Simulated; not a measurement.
# CrTeCa3, r2SCAN with spin-orbit coupling: a self-consistent calculation at fixed positions

Program: an electronic-structure code (development build), plane waves with its own PAW datasets. The cell is a known structure type with other elements put in, at an estimated volume. It was generated, and needn't be a real material.

## Input

Lengths are in Å, energies in eV and positions fractional. Keys for the starting density, mixing and convergence are left out.

```yaml
crystal:
  lattice:
    - [4.99678, 0.0, 0.0]
    - [0.0, 4.99678, 0.0]
    - [0.0, 0.0, 4.99678]
  atoms:
    - { symbol: Cr, position: [0.5, 0.5, 0.5] }
    - { symbol: Te, position: [0.0, 0.0, 0.0] }
    - { symbol: Ca, position: [0.0, 0.5, 0.5] }
    - { symbol: Ca, position: [0.5, 0.0, 0.5] }
    - { symbol: Ca, position: [0.5, 0.5, 0.0] }
kpoints:
  mp_grid: { grid: [4, 4, 4], shift: [0.0, 0.0, 0.0] }
magnetization:
  noncollinear: true
  spin_orbit: true
scf:
  occupations: { method: fermi_dirac }
hamiltonian:
  pseudopotentials: { kind: paw_fr }
  xc: r2scan
basis:
  ecutwfc: 500
```

## Result

- Free energy: -15825.5838 eV per cell, -3165.1168 eV per atom (its zero depends on the PAW datasets)
- Energy extrapolated to zero smearing: -15825.5184 eV per cell
- Valence electrons: 60
- k-points at the start of the run: 10
- Spin: spinor wavefunctions, with every site's spin moment under 0.01 μB

Electrons near each atom are the smooth valence density's integral over a sphere (radii in Å: Cr 1.40, Te 1.40, Ca 1.40). The spheres may overlap, only waves up to 11 Å⁻¹ are summed, and the values aren't ionic charges.

| Atom | Electrons |
|---|---|
| Cr 1 | 13.79 |
| Te 2 | 14.12 |
| Ca 3 | 8.74 |
| Ca 4 | 8.74 |
| Ca 5 | 8.74 |

Long-wave Fourier components of the smooth valence density, as its integral over the cell times exp(-iG·r), in electrons:

| h k l | d, Å | Re | Im |
|---|---|---|---|
| 0 0 1 | 4.997 | -7.00 | 0.00 |
| 0 1 0 | 4.997 | -7.00 | 0.00 |
| 1 0 0 | 4.997 | -7.00 | 0.00 |
| 0 1 1 | 3.533 | 15.0 | 0.00 |
| 0 1 -1 | 3.533 | 15.0 | 0.00 |
| 1 0 1 | 3.533 | 15.0 | 0.00 |
| 1 0 -1 | 3.533 | 15.0 | 0.00 |
| 1 1 0 | 3.533 | 15.0 | 0.00 |
| 1 -1 0 | 3.533 | 15.0 | 0.00 |
| 1 1 1 | 2.885 | 16.2 | 0.00 |
| 1 1 -1 | 2.885 | 16.2 | 0.00 |
| 1 -1 1 | 2.885 | 16.2 | 0.00 |
| 1 -1 -1 | 2.885 | 16.2 | 0.00 |
| 0 0 2 | 2.498 | 30.1 | 0.00 |

A later search on this cell and these settings reached a lower state, so the state above isn't the ground state.
